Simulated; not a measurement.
# Gd2In2Ag4, r2SCAN: a self-consistent calculation at fixed positions

Program: an electronic-structure code (development build), plane waves with its own PAW datasets. The cell is a known structure type with other elements put in, at an estimated volume. It was generated, and needn't be a real material.

## Input

Lengths are in Å, energies in eV and positions fractional. Keys for the starting density, mixing and convergence are left out.

```yaml
crystal:
  lattice:
    - [0.0, 3.49484078, 3.49484078]
    - [6.98968155, 0.0, 6.98968155]
    - [3.49484078, 3.49484078, 0.0]
  atoms:
    - { symbol: Gd, position: [0.5, 0.25, 0.5], spin: 7.0 }
    - { symbol: Gd, position: [0.5, 0.75, 0.5], spin: -7.0 }
    - { symbol: In, position: [0.0, 0.0, 0.0], spin: 0.0 }
    - { symbol: In, position: [0.0, 0.5, 0.0], spin: 0.0 }
    - { symbol: Ag, position: [0.25, 0.125, 0.25], spin: 0.0 }
    - { symbol: Ag, position: [0.25, 0.625, 0.25], spin: 0.0 }
    - { symbol: Ag, position: [0.75, 0.375, 0.75], spin: 0.0 }
    - { symbol: Ag, position: [0.75, 0.875, 0.75], spin: 0.0 }
kpoints:
  mp_grid: { grid: [5, 3, 5], shift: [0.5, 0.5, 0.5] }
magnetization:
  spin_polarized: true
scf:
  occupations: { method: methfessel_paxton, width: 0.1281 }
hamiltonian:
  pseudopotentials: { kind: paw }
  xc: r2scan
basis:
  ecutwfc: 500
```

## Result

- Free energy: -60334.8811 eV per cell, -7541.8601 eV per atom (its zero depends on the PAW datasets)
- Energy extrapolated to zero smearing: -60334.8797 eV per cell
- Valence electrons: 138
- k-points at the start of the run: 24
- Spin: collinear
- Total spin moment of the cell: about 0.0 μB

Electrons near each atom are the smooth valence density's integral over a sphere (radii in Å: Gd 1.40, In 1.40, Ag 1.40). The spheres may overlap, only waves up to 11 Å⁻¹ are summed, and the values aren't ionic charges. The spin moments are the program's own, from other spheres that don't overlap.

| Atom | Electrons | Spin moment, μB |
|---|---|---|
| Gd 1 | 15.70 | 7.13 |
| Gd 2 | 15.70 | -7.13 |
| In 3 | 11.48 | 0.00 |
| In 4 | 11.48 | 0.00 |
| Ag 5 | 18.15 | 0.00 |
| Ag 6 | 18.15 | 0.00 |
| Ag 7 | 18.15 | 0.00 |
| Ag 8 | 18.15 | 0.00 |

Long-wave Fourier components of the smooth valence density, as its integral over the cell times exp(-iG·r), in electrons:

| h k l | d, Å | Re | Im |
|---|---|---|---|
| 1 0 0 | 4.035 | -6.77 | 0.00 |
| 1 2 1 | 4.035 | -6.77 | 0.00 |
| 0 0 1 | 4.035 | -6.77 | 0.00 |
| 0 2 0 | 4.035 | -6.77 | 0.00 |
| 0 2 1 | 3.495 | -15.4 | 0.00 |
| 1 2 0 | 3.495 | -15.4 | 0.00 |
| 1 0 1 | 3.495 | -15.4 | 0.00 |
| 1 0 -1 | 2.471 | 72.2 | 0.00 |
| 1 2 2 | 2.471 | 72.2 | 0.00 |
| 2 2 1 | 2.471 | 72.2 | 0.00 |
| 0 2 -1 | 2.471 | 72.2 | 0.00 |
| 1 4 1 | 2.471 | 72.2 | 0.00 |
| 1 -2 0 | 2.471 | 72.2 | 0.00 |
| 0 2 2 | 2.107 | -3.91 | 0.00 |

This state isn't known to be the ground state.
